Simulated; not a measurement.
# Ag2F7ClAu2, r2SCAN: a self-consistent calculation at fixed positions

Program: an electronic-structure code (development build), plane waves with its own PAW datasets. The cell is a crystal's, with a point defect. It was generated, and needn't be a real material.

## Input

Lengths are in Å, energies in eV and positions fractional. Keys for the starting density, mixing and convergence are left out.

```yaml
crystal:
  lattice:
    - [-0.089115, 5.926136, -0.073881]
    - [5.967334, -0.089115, -0.141184]
    - [3.070963, 2.987509, -5.442769]
  atoms:
    - { symbol: Ag, position: [0.240706, 0.205362, 0.520915] }
    - { symbol: Ag, position: [0.734033, 0.775216, 0.480218] }
    - { symbol: F, position: [0.548675, 0.066386, 0.206944] }
    - { symbol: F, position: [0.03424, 0.207172, 0.252896] }
    - { symbol: F, position: [0.170818, 0.736688, 0.261842] }
    - { symbol: F, position: [0.709223, 0.561372, 0.228206] }
    - { symbol: F, position: [0.94927, 0.799373, 0.752457] }
    - { symbol: F, position: [0.444637, 0.931132, 0.793595] }
    - { symbol: Cl, position: [0.278439, 0.456967, 0.745091] }
    - { symbol: F, position: [0.760827, 0.254584, 0.775353] }
    - { symbol: Au, position: [0.50616, 0.993486, 0.993247] }
    - { symbol: Au, position: [0.008457, 0.493879, 0.983087] }
kpoints:
  mp_grid: { grid: [4, 4, 4], shift: [0.0, 0.0, 0.0] }
magnetization:
  spin_polarized: false
scf:
  occupations: { method: fermi_dirac }
  lower_state_search: "off"
hamiltonian:
  pseudopotentials: { kind: paw }
  xc: r2scan
basis:
  ecutwfc: 500
```

## Result

- Free energy: -48275.3988 eV per cell, -4022.9499 eV per atom (its zero depends on the PAW datasets)
- Energy extrapolated to zero smearing: -48275.3982 eV per cell
- Valence electrons: 132
- k-points at the start of the run: 36
- Spin: not polarised

Electrons near each atom are the smooth valence density's integral over a sphere (radii in Å: Ag 1.40, F 0.96, Cl 1.28, Au 1.40). The spheres may overlap, only waves up to 11 Å⁻¹ are summed, and the values aren't ionic charges.

| Atom | Electrons |
|---|---|
| Ag 1 | 17.76 |
| Ag 2 | 17.78 |
| F 3 | 6.80 |
| F 4 | 6.70 |
| F 5 | 6.74 |
| F 6 | 6.69 |
| F 7 | 6.71 |
| F 8 | 6.87 |
| Cl 9 | 7.18 |
| F 10 | 7.01 |
| Au 11 | 19.63 |
| Au 12 | 18.68 |

Long-wave Fourier components of the smooth valence density, as its integral over the cell times exp(-iG·r), in electrons:

| h k l | d, Å | Re | Im |
|---|---|---|---|
| 0 0 1 | 5.329 | 3.75 | 1.43 |
| 0 1 1 | 5.314 | -1.07 | -0.85 |
| 1 0 1 | 5.236 | 1.31 | 1.51 |
| 1 0 0 | 5.120 | 0.40 | 1.71 |
| 0 1 0 | 5.097 | 10.4 | 1.54 |
| 1 -1 0 | 4.268 | -11.1 | 0.53 |
| 1 1 1 | 4.138 | -11.7 | 2.05 |
| 1 -1 -1 | 3.357 | -52.7 | 4.07 |
| 1 1 2 | 3.355 | -51.5 | -5.21 |
| 1 -1 1 | 3.305 | -55.2 | -2.21 |
| 1 1 0 | 3.188 | -48.7 | -3.03 |
| 0 1 2 | 3.120 | -4.24 | -1.28 |
| 1 0 2 | 3.083 | -7.70 | -0.25 |
| 1 0 -1 | 3.012 | -5.02 | 2.39 |

This state isn't known to be the ground state.
